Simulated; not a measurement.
# Ca2Ba2S6, PBE: a self-consistent calculation at fixed positions

Program: an electronic-structure code (development build), plane waves with its own PAW datasets. The cell is a known structure type with other elements put in, then strained and with its atoms displaced. It was generated, and needn't be a real material.

## Input

Lengths are in Å, energies in eV and positions fractional. Keys for the starting density, mixing and convergence are left out.

```yaml
crystal:
  lattice:
    - [3.39633, 5.916483, -0.027878]
    - [-3.523595, 5.98996, 0.08701]
    - [-0.096225, 0.028594, 6.122873]
  atoms:
    - { symbol: Ca, position: [0.025516, 0.97773, 0.00826] }
    - { symbol: Ca, position: [0.014569, 0.024633, 0.479063] }
    - { symbol: Ba, position: [0.35141, 0.330761, 0.765533] }
    - { symbol: Ba, position: [0.66446, 0.671932, 0.263334] }
    - { symbol: S, position: [0.177511, 0.157014, 0.262007] }
    - { symbol: S, position: [0.849887, 0.314151, 0.739572] }
    - { symbol: S, position: [0.676376, 0.166434, 0.253789] }
    - { symbol: S, position: [0.823562, 0.82495, 0.77995] }
    - { symbol: S, position: [0.153931, 0.67466, 0.249391] }
    - { symbol: S, position: [0.357262, 0.816135, 0.749705] }
kpoints:
  mp_grid: { grid: [3, 3, 3], shift: [0.5, 0.5, 0.0] }
magnetization:
  spin_polarized: false
scf:
  occupations: { method: fermi_dirac }
  lower_state_search: "off"
hamiltonian:
  pseudopotentials: { kind: paw }
  xc: pbe
basis:
  ecutwfc: 420
```

## Result

- Free energy: -20954.4307 eV per cell, -2095.4431 eV per atom (its zero depends on the PAW datasets)
- Energy extrapolated to zero smearing: -20954.2606 eV per cell
- Valence electrons: 76
- k-points at the start of the run: 14
- Spin: not polarised

Electrons near each atom are the smooth valence density's integral over a sphere (radii in Å: Ca 1.40, Ba 1.40, S 1.32). The spheres may overlap, only waves up to 11 Å⁻¹ are summed, and the values aren't ionic charges.

| Atom | Electrons |
|---|---|
| Ca 1 | 9.10 |
| Ca 2 | 9.26 |
| Ba 3 | 7.28 |
| Ba 4 | 7.29 |
| S 5 | 5.39 |
| S 6 | 5.25 |
| S 7 | 5.25 |
| S 8 | 5.13 |
| S 9 | 5.30 |
| S 10 | 5.20 |

Long-wave Fourier components of the smooth valence density, as its integral over the cell times exp(-iG·r), in electrons:

| h k l | d, Å | Re | Im |
|---|---|---|---|
| 0 0 1 | 6.120 | 0.27 | -1.71 |
| 0 1 0 | 6.036 | 15.0 | 0.28 |
| 1 1 0 | 5.952 | 14.3 | -2.26 |
| 1 0 0 | 5.926 | 13.4 | -1.24 |
| 0 1 1 | 4.369 | 3.07 | 0.52 |
| 1 0 -1 | 4.307 | -1.93 | 1.78 |
| 1 1 1 | 4.287 | -2.78 | 2.33 |
| 1 1 -1 | 4.248 | 2.32 | 4.79 |
| 0 1 -1 | 4.229 | -2.48 | 4.49 |
| 1 0 1 | 4.209 | 1.83 | -3.11 |
| 1 2 0 | 3.474 | 14.2 | -3.42 |
| 1 -1 0 | 3.458 | 14.5 | -0.88 |
| 2 1 0 | 3.411 | 14.0 | -3.38 |
| 0 0 2 | 3.060 | -11.7 | 3.33 |

This state isn't known to be the ground state.
